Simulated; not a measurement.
# Ga2Si2O6, B3LYP: a self-consistent calculation at fixed positions

Program: an electronic-structure code (development build), plane waves with its own PAW datasets. The cell is a crystal's, with a point defect. It was generated, and needn't be a real material.

## Input

Lengths are in Å, energies in eV and positions fractional. Keys for the starting density, mixing and convergence are left out.

```yaml
crystal:
  lattice:
    - [2.475974, 4.261436, 0.059554]
    - [-2.362153, 4.195721, 0.081812]
    - [-0.060976, -2.734582, 5.112793]
  atoms:
    - { symbol: Ga, position: [0.001052, 0.998091, 0.005035] }
    - { symbol: Si, position: [0.510266, 0.495335, 0.50133] }
    - { symbol: Si, position: [0.234803, 0.249239, 0.751282] }
    - { symbol: Ga, position: [0.749555, 0.744335, 0.248023] }
    - { symbol: O, position: [0.5492, 0.254395, 0.743595] }
    - { symbol: O, position: [0.94837, 0.543244, 0.746734] }
    - { symbol: O, position: [0.253002, 0.937043, 0.749938] }
    - { symbol: O, position: [0.444137, 0.745633, 0.243484] }
    - { symbol: O, position: [0.051261, 0.435762, 0.246077] }
    - { symbol: O, position: [0.751665, 0.064146, 0.244845] }
kpoints:
  mp_grid: { grid: [3, 3, 2], shift: [0, 0, 0] }
magnetization:
  spin_polarized: false
scf:
  occupations: { method: fermi_dirac }
hamiltonian:
  pseudopotentials: { kind: paw }
  xc: b3lyp
basis:
  ecutwfc: 420
```

## Result

The hybrid ran on the mesh above. Its free energy and density were then corrected to a 5×5×4 mesh, by adding the change that a BLYP run showed between the two meshes.

- Free energy: -12273.0096 eV per cell, -1227.3010 eV per atom (its zero depends on the PAW datasets)
- Valence electrons: 70
- k-points at the start of the run: 10
- Spin: not polarised

Electrons near each atom are the smooth valence density's integral over a sphere (radii in Å: Ga 1.40, Si 1.40, O 0.95). The spheres may overlap, only waves up to 11 Å⁻¹ are summed, and the values aren't ionic charges.

| Atom | Electrons |
|---|---|
| Ga 1 | 12.08 |
| Si 2 | 3.36 |
| Si 3 | 8.40 |
| Ga 4 | 16.90 |
| O 5 | 5.90 |
| O 6 | 6.04 |
| O 7 | 6.00 |
| O 8 | 6.06 |
| O 9 | 6.06 |
| O 10 | 5.99 |

Long-wave Fourier components of the smooth valence density, as its integral over the cell times exp(-iG·r), in electrons:

| h k l | d, Å | Re | Im |
|---|---|---|---|
| 0 0 1 | 5.158 | 8.95 | -9.23 |
| 1 0 0 | 4.105 | 8.49 | 8.36 |
| 1 1 -1 | 4.042 | 8.77 | -7.94 |
| 0 1 0 | 4.033 | 7.46 | 7.88 |
| 1 1 0 | 3.761 | -2.62 | -1.26 |
| 1 0 -1 | 3.711 | -3.54 | 0.30 |
| 0 1 -1 | 3.620 | -2.62 | 0.69 |
| 1 0 1 | 2.872 | 22.5 | -0.40 |
| 0 1 1 | 2.865 | 21.8 | 0.27 |
| 1 1 -2 | 2.807 | 21.1 | 1.40 |
| 0 0 2 | 2.579 | -24.7 | -2.07 |
| 1 1 1 | 2.537 | 7.04 | 6.90 |
| 1 0 -2 | 2.492 | 6.94 | -7.18 |
| 2 1 -1 | 2.464 | 5.33 | 0.55 |

This state isn't known to be the ground state.
